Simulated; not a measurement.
# Te2In4P4, PBE: a self-consistent calculation at fixed positions

Program: an electronic-structure code (development build), plane waves with its own PAW datasets. The cell is a known structure type with other elements put in, then strained and with its atoms displaced. It was generated, and needn't be a real material.

## Input

Lengths are in Å, energies in eV and positions fractional. Keys for the starting density, mixing and convergence are left out.

```yaml
crystal:
  lattice:
    - [2.098355, 3.500781, -0.009049]
    - [-2.034314, 3.463807, -0.056639]
    - [0.20598, -0.164149, 17.858174]
  atoms:
    - { symbol: Te, position: [0.01404, 0.003303, 0.511624] }
    - { symbol: Te, position: [0.023987, 0.992553, 0.012655] }
    - { symbol: In, position: [0.628773, 0.755455, 0.320903] }
    - { symbol: In, position: [0.331894, 0.340832, 0.8285] }
    - { symbol: In, position: [0.563728, 0.725552, 0.172962] }
    - { symbol: In, position: [0.348228, 0.40456, 0.671818] }
    - { symbol: P, position: [0.335933, 0.321582, 0.397541] }
    - { symbol: P, position: [0.790555, 0.659674, 0.895693] }
    - { symbol: P, position: [0.301485, 0.37659, 0.114201] }
    - { symbol: P, position: [0.719651, 0.687004, 0.596217] }
kpoints:
  mp_grid: { grid: [5, 5, 1], shift: [0.5, 0.0, 0.5] }
magnetization:
  spin_polarized: false
scf:
  occupations: { method: fermi_dirac }
  lower_state_search: "off"
hamiltonian:
  pseudopotentials: { kind: paw }
  xc: pbe
basis:
  ecutwfc: 420
```

## Result

- Free energy: -39370.7866 eV per cell, -3937.0787 eV per atom (its zero depends on the PAW datasets)
- Energy extrapolated to zero smearing: -39370.6974 eV per cell
- Valence electrons: 104
- k-points at the start of the run: 13
- Spin: not polarised

Electrons near each atom are the smooth valence density's integral over a sphere (radii in Å: Te 1.40, In 1.40, P 1.39). The spheres may overlap, only waves up to 11 Å⁻¹ are summed, and the values aren't ionic charges.

| Atom | Electrons |
|---|---|
| Te 1 | 13.93 |
| Te 2 | 13.91 |
| In 3 | 11.53 |
| In 4 | 11.57 |
| In 5 | 11.64 |
| In 6 | 11.46 |
| P 7 | 4.32 |
| P 8 | 4.43 |
| P 9 | 4.51 |
| P 10 | 4.44 |

Long-wave Fourier components of the smooth valence density, as its integral over the cell times exp(-iG·r), in electrons:

| h k l | d, Å | Re | Im |
|---|---|---|---|
| 0 0 1 | 17.852 | 0.09 | -0.82 |
| 0 0 2 | 8.926 | 6.25 | -4.98 |
| 0 0 3 | 5.951 | -1.59 | 1.97 |
| 0 0 4 | 4.463 | -0.82 | -7.30 |
| 1 0 0 | 3.582 | -3.93 | -7.10 |
| 0 0 5 | 3.570 | -0.99 | -0.79 |
| 0 1 0 | 3.525 | 3.43 | 5.63 |
| 1 0 1 | 3.519 | 16.1 | 3.37 |
| 1 0 -1 | 3.505 | -15.3 | -7.64 |
| 1 1 0 | 3.481 | 2.11 | 1.98 |
| 0 1 -1 | 3.477 | -21.2 | 9.03 |
| 0 1 1 | 3.439 | 20.4 | -8.77 |
| 1 1 -1 | 3.429 | 22.5 | -4.37 |
| 1 1 1 | 3.405 | -22.5 | 1.83 |

This state isn't known to be the ground state.
